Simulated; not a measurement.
# FeF6Rb2Na, r2SCAN: a self-consistent calculation at fixed positions

Program: an electronic-structure code (development build), plane waves with its own PAW datasets. The cell is a slab in vacuum. It was generated, and needn't be a real material.

## Input

Lengths are in Å, energies in eV and positions fractional. Keys for the starting density, mixing and convergence are left out.

```yaml
crystal:
  lattice:
    - [5.621983, 0.0, 0.0]
    - [2.93683, 5.137184, 0.0]
    - [0.0, 0.0, 17.661437]
  atoms:
    - { symbol: Fe, position: [0.225069, 0.212763, 0.174742] }
    - { symbol: F, position: [0.912038, 0.360704, 0.111124] }
    - { symbol: F, position: [0.071933, 0.060027, 0.240034] }
    - { symbol: F, position: [0.526557, 0.065923, 0.238997] }
    - { symbol: F, position: [0.358524, 0.364774, 0.111257] }
    - { symbol: F, position: [0.071495, 0.51317, 0.241637] }
    - { symbol: F, position: [0.377475, 0.905922, 0.11116] }
    - { symbol: Rb, position: [0.549292, 0.546101, 0.244371] }
    - { symbol: Rb, position: [0.872562, 0.883253, 0.105739] }
    - { symbol: Na, position: [0.541881, 0.538091, 0.038588] }
kpoints:
  mp_grid: { grid: [4, 4, 1], shift: [0.5, 0.5, 0.0] }
magnetization:
  spin_polarized: true
scf:
  occupations: { method: gaussian, width: 0.0365 }
hamiltonian:
  pseudopotentials: { kind: paw }
  xc: r2scan
basis:
  ecutwfc: 500
```

## Result

- Free energy: -17398.0793 eV per cell, -1739.8079 eV per atom (its zero depends on the PAW datasets)
- Energy extrapolated to zero smearing: -17398.0793 eV per cell
- Valence electrons: 85
- k-points at the start of the run: 8
- Spin: collinear
- Total spin moment of the cell: about 5.0 μB

Electrons near each atom are the smooth valence density's integral over a sphere (radii in Å: Fe 1.40, F 0.96, Rb 1.40, Na 1.40). The spheres may overlap, only waves up to 11 Å⁻¹ are summed, and the values aren't ionic charges. The spin moments are the program's own, from other spheres that don't overlap.

| Atom | Electrons | Spin moment, μB |
|---|---|---|
| Fe 1 | 16.53 | 3.88 |
| F 2 | 6.77 | 0.07 |
| F 3 | 6.73 | 0.14 |
| F 4 | 6.74 | 0.15 |
| F 5 | 6.80 | 0.08 |
| F 6 | 6.73 | 0.14 |
| F 7 | 6.76 | 0.07 |
| Rb 8 | 7.47 | 0.00 |
| Rb 9 | 7.47 | 0.00 |
| Na 10 | 8.31 | 0.00 |

Long-wave Fourier components of the smooth valence density, as its integral over the cell times exp(-iG·r), in electrons:

| h k l | d, Å | Re | Im |
|---|---|---|---|
| 0 0 1 | 17.661 | 40.0 | -65.0 |
| 0 0 2 | 8.831 | -24.7 | -47.6 |
| 0 0 3 | 5.887 | -25.4 | -0.36 |
| 0 1 0 | 5.137 | -3.20 | -16.1 |
| 1 1 0 | 4.982 | -10.4 | -10.4 |
| 0 1 1 | 4.933 | -19.4 | -7.25 |
| 0 1 -1 | 4.933 | 11.1 | -4.56 |
| 1 0 0 | 4.881 | -4.75 | -15.6 |
| 1 1 1 | 4.795 | -8.89 | 6.94 |
| 1 1 -1 | 4.795 | 5.34 | -18.7 |
| 1 0 1 | 4.704 | -20.2 | -5.51 |
| 1 0 -1 | 4.704 | 9.84 | -5.38 |
| 0 1 2 | 4.441 | -19.3 | 10.7 |
| 0 1 -2 | 4.441 | 4.81 | 12.3 |

This state isn't known to be the ground state.
